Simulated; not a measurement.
# Pt2Sb2Mn2, a composed functional +U: a self-consistent calculation at fixed positions

Program: an electronic-structure code (development build), plane waves with its own PAW datasets. The cell is strained, with displaced atoms. It was generated, and needn't be a real material.

## Input

Lengths are in Å, energies in eV and positions fractional. Keys for the starting density, mixing and convergence are left out.

```yaml
crystal:
  lattice:
    - [-3.076063, 6.178685, 2.810172]
    - [2.975539, -0.070354, 2.850358]
    - [2.985625, 3.084343, -0.08044]
  atoms:
    - { symbol: Pt, position: [0.137764, 0.383849, 0.263706] }
    - { symbol: Pt, position: [0.576282, 0.815963, 0.302478] }
    - { symbol: Sb, position: [0.959021, 0.942461, 0.07332] }
    - { symbol: Sb, position: [0.523538, 0.505603, 0.957267] }
    - { symbol: Mn, position: [0.248451, 0.740559, 0.556124] }
    - { symbol: Mn, position: [0.722614, 0.261637, 0.539696] }
kpoints:
  mp_grid: { grid: [3, 5, 5], shift: [0.0, 0.0, 0.5] }
magnetization:
  spin_polarized: false
scf:
  occupations: { method: fermi_dirac }
  lower_state_search: "off"
hamiltonian:
  pseudopotentials: { kind: paw }
  xc: { exchange: rpw86, correlation: none }
  hubbard:
    projectors: all-electron-ortho-atomic
    sites: [{ species: Mn, l: d, u_eff: 5.3 }]
basis:
  ecutwfc: 420
```

## Result

- Free energy: -45631.2675 eV per cell, -7605.2112 eV per atom (its zero depends on the PAW datasets)
- Energy extrapolated to zero smearing: -45631.2324 eV per cell
- Valence electrons: 96
- k-points at the start of the run: 38
- Spin: not polarised

Electrons near each atom are the smooth valence density's integral over a sphere (radii in Å: Pt 1.40, Sb 1.40, Mn 1.40). The spheres may overlap, only waves up to 11 Å⁻¹ are summed, and the values aren't ionic charges.

| Atom | Electrons |
|---|---|
| Pt 1 | 17.23 |
| Pt 2 | 17.70 |
| Sb 3 | 13.29 |
| Sb 4 | 13.69 |
| Mn 5 | 14.71 |
| Mn 6 | 14.61 |

Eigenvalues of the Hubbard occupation matrices (for one spin):

- Mn 5 3d: 0.09 0.10 0.81 0.95 0.96
- Mn 6 3d: 0.07 0.09 0.90 0.93 0.95

Long-wave Fourier components of the smooth valence density, as its integral over the cell times exp(-iG·r), in electrons:

| h k l | d, Å | Re | Im |
|---|---|---|---|
| 1 0 0 | 6.910 | -6.36 | 0.21 |
| 1 0 1 | 3.734 | 1.68 | -2.58 |
| 0 1 1 | 3.575 | 2.22 | -1.88 |
| 0 1 0 | 3.523 | -6.41 | 6.95 |
| 0 0 1 | 3.504 | -8.20 | -19.1 |
| 1 -1 0 | 3.484 | -1.49 | 20.2 |
| 2 0 0 | 3.455 | 1.16 | -24.1 |
| 1 1 1 | 3.378 | -3.91 | 30.2 |
| 2 0 1 | 3.103 | 17.3 | -2.66 |
| 1 -1 -1 | 3.005 | 14.4 | 4.38 |
| 1 1 0 | 2.879 | 17.3 | -0.04 |
| 2 -1 0 | 2.816 | 7.25 | 1.95 |
| 1 0 -1 | 2.741 | 4.75 | 6.12 |
| 2 1 1 | 2.683 | 9.42 | -1.76 |

This state isn't known to be the ground state.
